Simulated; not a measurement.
# F6AgZr, a composed functional: a self-consistent calculation at fixed positions

Program: an electronic-structure code (development build), plane waves with its own PAW datasets. The cell is a known structure type with other elements put in, then strained and with its atoms displaced. It was generated, and needn't be a real material.

## Input

Lengths are in Å, energies in eV and positions fractional. Keys for the starting density, mixing and convergence are left out.

```yaml
crystal:
  lattice:
    - [5.200285, 0.046904, -0.019528]
    - [-2.485748, 4.465541, 0.018523]
    - [0.025563, -2.666434, 4.763228]
  atoms:
    - { symbol: F, position: [0.253872, 0.857596, 0.73865] }
    - { symbol: F, position: [0.746601, 0.143481, 0.262099] }
    - { symbol: F, position: [0.574407, 0.433445, 0.727648] }
    - { symbol: F, position: [0.423994, 0.562856, 0.275753] }
    - { symbol: F, position: [0.868399, 0.132694, 0.736198] }
    - { symbol: F, position: [0.130291, 0.873691, 0.254561] }
    - { symbol: Ag, position: [0.000542, 0.004146, 0.004759] }
    - { symbol: Zr, position: [0.505896, 0.002253, 0.501351] }
kpoints:
  mp_grid: { grid: [3, 3, 2], shift: [0, 0, 0] }
magnetization:
  spin_polarized: false
scf:
  occupations: { method: methfessel_paxton, width: 0.0198 }
hamiltonian:
  pseudopotentials: { kind: paw }
  xc: { preset: r2scan0, exx: 0.081 }
basis:
  ecutwfc: 500
```

## Result

The hybrid ran on the mesh above. Its free energy and density were then corrected to a 4×5×4 mesh, by adding the change that an r2SCAN run showed between the two meshes.

- Free energy: -16661.1531 eV per cell, -2082.6441 eV per atom (its zero depends on the PAW datasets)
- Valence electrons: 73
- k-points at the start of the run: 10
- Spin: not polarised

Electrons near each atom are the smooth valence density's integral over a sphere (radii in Å: F 0.96, Ag 1.40, Zr 1.40). The spheres may overlap, only waves up to 11 Å⁻¹ are summed, and the values aren't ionic charges.

| Atom | Electrons |
|---|---|
| F 1 | 6.79 |
| F 2 | 6.81 |
| F 3 | 6.84 |
| F 4 | 6.83 |
| F 5 | 6.81 |
| F 6 | 6.79 |
| Ag 7 | 18.06 |
| Zr 8 | 11.23 |

Long-wave Fourier components of the smooth valence density, as the integral over the cell of the density times exp(-iG·r), in electrons:

| h k l | d, Å | Re | Im |
|---|---|---|---|
| 0 0 1 | 4.769 | 3.65 | -0.39 |
| 1 0 0 | 4.409 | 4.22 | 0.21 |
| 1 -1 0 | 4.258 | 4.48 | 0.42 |
| 0 1 -1 | 4.189 | 3.66 | 0.49 |
| 0 1 0 | 3.921 | 26.5 | -0.80 |
| 1 0 -1 | 3.762 | 24.8 | 0.07 |
| 1 -1 1 | 3.732 | 25.4 | -1.12 |
| 1 0 1 | 2.885 | 16.8 | -0.96 |
| 1 -1 -1 | 2.812 | 13.0 | 0.44 |
| 0 1 -2 | 2.703 | 13.4 | 1.22 |
| 1 1 -1 | 2.626 | 6.57 | -0.24 |
| 2 -1 0 | 2.598 | 0.27 | -0.30 |
| 1 -2 1 | 2.552 | -0.75 | -0.05 |
| 0 1 1 | 2.491 | 9.96 | -0.38 |

This state isn't known to be the ground state.
